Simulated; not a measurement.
# BePd, r2SCAN: a self-consistent calculation at fixed positions

Program: an electronic-structure code (development build), plane waves with its own PAW datasets. The cell matches entry 9008808 of the Crystallography Open Database, at 0.992 times its volume per atom.

## Input

Lengths are in Å, energies in eV and positions fractional. Keys for the starting density, mixing and convergence are left out.

```yaml
crystal:
  lattice:
    - [2.805021, 0.0, 0.0]
    - [0.0, 2.805021, 0.0]
    - [0.0, 0.0, 2.805021]
  atoms:
    - { symbol: Be, position: [0.0, 0.0, 0.0] }
    - { symbol: Pd, position: [0.5, 0.5, 0.5] }
kpoints:
  mp_grid: { grid: [6, 6, 6], shift: [0.5, 0.5, 0.5] }
magnetization:
  spin_polarized: false
scf:
  occupations: { method: fermi_dirac }
  lower_state_search: "off"
hamiltonian:
  pseudopotentials: { kind: paw }
  xc: r2scan
basis:
  ecutwfc: 500
```

## Result

- Free energy: -7080.2181 eV per cell, -3540.1090 eV per atom (its zero depends on the PAW datasets)
- Energy extrapolated to zero smearing: -7080.2009 eV per cell
- Valence electrons: 20
- k-points at the start of the run: 10
- Spin: not polarised

Electrons near each atom are the smooth valence density's integral over a sphere (radii in Å: Be 1.31, Pd 1.40). The spheres may overlap, only waves up to 11 Å⁻¹ are summed, and the values aren't ionic charges.

| Atom | Electrons |
|---|---|
| Be 1 | 2.20 |
| Pd 2 | 17.63 |

Long-wave Fourier components of the smooth valence density, as its integral over the cell times exp(-iG·r), in electrons:

| h k l | d, Å | Re | Im |
|---|---|---|---|
| 0 0 1 | 2.805 | -10.5 | 0.00 |
| 0 1 0 | 2.805 | -10.5 | 0.00 |
| 1 0 0 | 2.805 | -10.5 | 0.00 |
| 0 1 1 | 1.983 | 7.28 | 0.00 |
| 0 1 -1 | 1.983 | 7.28 | 0.00 |
| 1 0 1 | 1.983 | 7.28 | 0.00 |
| 1 0 -1 | 1.983 | 7.28 | 0.00 |
| 1 1 0 | 1.983 | 7.28 | 0.00 |
| 1 -1 0 | 1.983 | 7.28 | 0.00 |
| 1 1 1 | 1.619 | -5.11 | 0.00 |
| 1 1 -1 | 1.619 | -5.11 | 0.00 |
| 1 -1 1 | 1.619 | -5.11 | 0.00 |
| 1 -1 -1 | 1.619 | -5.11 | 0.00 |
| 0 0 2 | 1.403 | 3.45 | 0.00 |

This state isn't known to be the ground state.
